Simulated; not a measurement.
# O6Sr4Cu2, PBE +U: a self-consistent calculation at fixed positions

Program: an electronic-structure code (development build), plane waves with its own PAW datasets. The cell matches entry 1530992 of the Crystallography Open Database, at 1.028 times its volume per atom.

## Input

Lengths are in Å, energies in eV and positions fractional. Keys for the starting density, mixing and convergence are left out.

```yaml
crystal:
  lattice:
    - [0.0, 0.0, 3.53554156]
    - [-12.83369693, 3.9520516, 0.0]
    - [6.41684846, 1.9760258, -1.76777078]
  atoms:
    - { symbol: O, position: [0.0, 0.0, 0.0], spin: 0.0 }
    - { symbol: O, position: [0.5, 0.5, 0.0], spin: 0.0 }
    - { symbol: Sr, position: [0.42605, 0.07395, 0.8521], spin: 0.0 }
    - { symbol: Sr, position: [0.92605, 0.57395, 0.8521], spin: 0.0 }
    - { symbol: Sr, position: [0.07395, 0.42605, 0.1479], spin: 0.0 }
    - { symbol: Sr, position: [0.57395, 0.92605, 0.1479], spin: 0.0 }
    - { symbol: Cu, position: [0.25, 0.25, 0.5], spin: 1.0 }
    - { symbol: Cu, position: [0.75, 0.75, 0.5], spin: -1.0 }
    - { symbol: O, position: [0.32735, 0.17265, 0.6547], spin: 0.0 }
    - { symbol: O, position: [0.82735, 0.67265, 0.6547], spin: 0.0 }
    - { symbol: O, position: [0.17265, 0.32735, 0.3453], spin: 0.0 }
    - { symbol: O, position: [0.67265, 0.82735, 0.3453], spin: 0.0 }
kpoints:
  mp_grid: { grid: [6, 3, 5], shift: [0.0, 0.5, 0.5] }
magnetization:
  spin_polarized: true
scf:
  occupations: { method: fermi_dirac }
hamiltonian:
  pseudopotentials: { kind: paw }
  xc: pbe
  hubbard:
    projectors: all-electron-ortho-atomic
    sites: [{ species: Cu, l: d, u: 4.93, j: 0.55 }]
basis:
  ecutwfc: 420
```

## Result

- Free energy: -30840.2349 eV per cell, -2570.0196 eV per atom (its zero depends on the PAW datasets)
- Energy extrapolated to zero smearing: -30840.2341 eV per cell
- Valence electrons: 114
- k-points at the start of the run: 46
- Spin: collinear
- Total spin moment of the cell: about 0.0 μB

Electrons near each atom are the smooth valence density's integral over a sphere (radii in Å: O 0.95, Sr 1.40, Cu 1.40). The spheres may overlap, only waves up to 11 Å⁻¹ are summed, and the values aren't ionic charges. The spin moments are the program's own, from other spheres that don't overlap.

| Atom | Electrons | Spin moment, μB |
|---|---|---|
| O 1 | 5.65 | 0.00 |
| O 2 | 5.65 | 0.00 |
| Sr 3 | 8.11 | 0.00 |
| Sr 4 | 8.11 | 0.00 |
| Sr 5 | 8.11 | 0.00 |
| Sr 6 | 8.11 | 0.00 |
| Cu 7 | 18.97 | 0.43 |
| Cu 8 | 18.97 | -0.43 |
| O 9 | 5.62 | 0.07 |
| O 10 | 5.62 | -0.07 |
| O 11 | 5.62 | 0.07 |
| O 12 | 5.62 | -0.07 |

Long-wave Fourier components of the smooth valence density, as its integral over the cell times exp(-iG·r), in electrons:

| h k l | d, Å | Re | Im |
|---|---|---|---|
| 0 2 -1 | 6.417 | 29.3 | 0.00 |
| 0 2 0 | 3.777 | -18.7 | 0.00 |
| 0 0 1 | 3.777 | -18.7 | 0.00 |
| 1 1 -1 | 3.409 | 38.5 | 0.00 |
| 1 -1 0 | 3.409 | 38.5 | 0.00 |
| 0 4 -2 | 3.208 | 8.10 | 0.00 |
| 0 4 -1 | 2.903 | -19.0 | 0.00 |
| 0 2 -2 | 2.903 | -19.0 | 0.00 |
| 1 3 -2 | 2.725 | 35.1 | 0.00 |
| 1 -3 1 | 2.725 | 35.1 | 0.00 |
| 1 1 0 | 2.635 | -51.2 | 0.00 |
| 1 -1 -1 | 2.635 | -51.2 | 0.00 |
| 1 3 -1 | 2.438 | -8.75 | 0.00 |
| 1 -3 0 | 2.438 | -8.75 | 0.00 |

This state isn't known to be the ground state.
